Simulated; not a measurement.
# Mg2Dy2As2, a composed functional: a self-consistent calculation at fixed positions

Program: an electronic-structure code (development build), plane waves with its own PAW datasets. The cell is a known structure type with other elements put in, at an estimated volume. It was generated, and needn't be a real material.

## Input

Lengths are in Å, energies in eV and positions fractional. Keys for the starting density, mixing and convergence are left out.

```yaml
crystal:
  lattice:
    - [4.50476244, 0.0, 0.0]
    - [0.0, 4.50476244, 0.0]
    - [0.0, 0.0, 7.27159515]
  atoms:
    - { symbol: Mg, position: [0.0, 0.0, 0.0], spin: 0.0 }
    - { symbol: Mg, position: [0.5, 0.5, 0.0], spin: 0.0 }
    - { symbol: Dy, position: [0.5, 0.0, 0.6539], spin: 5.0 }
    - { symbol: Dy, position: [0.0, 0.5, 0.3461], spin: 5.0 }
    - { symbol: As, position: [0.5, 0.0, 0.2234], spin: 0.0 }
    - { symbol: As, position: [0.0, 0.5, 0.7766], spin: 0.0 }
kpoints:
  mp_grid: { grid: [4, 4, 3], shift: [0, 0, 0] }
magnetization:
  spin_polarized: true
scf:
  occupations: { method: fermi_dirac }
hamiltonian:
  pseudopotentials: { kind: paw }
  xc: { exchange: pbe, correlation: pbe, exx: { coeff: 0.423 } }
basis:
  ecutwfc: 420
```

## Result

- Free energy: -34777.6111 eV per cell, -5796.2685 eV per atom (its zero depends on the PAW datasets)
- Energy extrapolated to zero smearing: -34777.6069 eV per cell
- Valence electrons: 90
- k-points at the start of the run: 12
- Spin: collinear
- Total spin moment of the cell: about 11.5 μB

Electrons near each atom are the smooth valence density's integral over a sphere (radii in Å: Mg 1.40, Dy 1.40, As 1.40). The spheres may overlap, only waves up to 11 Å⁻¹ are summed, and the values aren't ionic charges. The spin moments are the program's own, from other spheres that don't overlap.

| Atom | Electrons | Spin moment, μB |
|---|---|---|
| Mg 1 | 8.99 | 0.06 |
| Mg 2 | 8.99 | 0.06 |
| Dy 3 | 17.52 | 5.23 |
| Dy 4 | 17.52 | 5.23 |
| As 5 | 14.04 | -0.01 |
| As 6 | 14.04 | -0.01 |

Long-wave Fourier components of the smooth valence density, as its integral over the cell times exp(-iG·r), in electrons:

| h k l | d, Å | Re | Im |
|---|---|---|---|
| 0 0 1 | 7.272 | 2.48 | 0.00 |
| 0 1 1 | 3.829 | 0.00 | 0.91 |
| 0 1 -1 | 3.829 | 0.00 | -0.90 |
| 1 0 1 | 3.829 | 0.00 | -0.91 |
| 1 0 -1 | 3.829 | 0.00 | 0.90 |
| 0 0 2 | 3.636 | -15.7 | 0.00 |
| 1 1 0 | 3.185 | -32.2 | 0.00 |
| 1 -1 0 | 3.185 | -32.2 | 0.00 |
| 1 1 1 | 2.918 | 24.3 | 0.00 |
| 1 1 -1 | 2.918 | 24.3 | 0.00 |
| 1 -1 1 | 2.918 | 24.3 | 0.00 |
| 1 -1 -1 | 2.918 | 24.3 | 0.00 |
| 0 1 2 | 2.829 | 0.00 | -28.5 |
| 0 1 -2 | 2.829 | 0.00 | 28.5 |

This state isn't known to be the ground state. An open f shell has many self-consistent states, and a run often ends in a higher one.
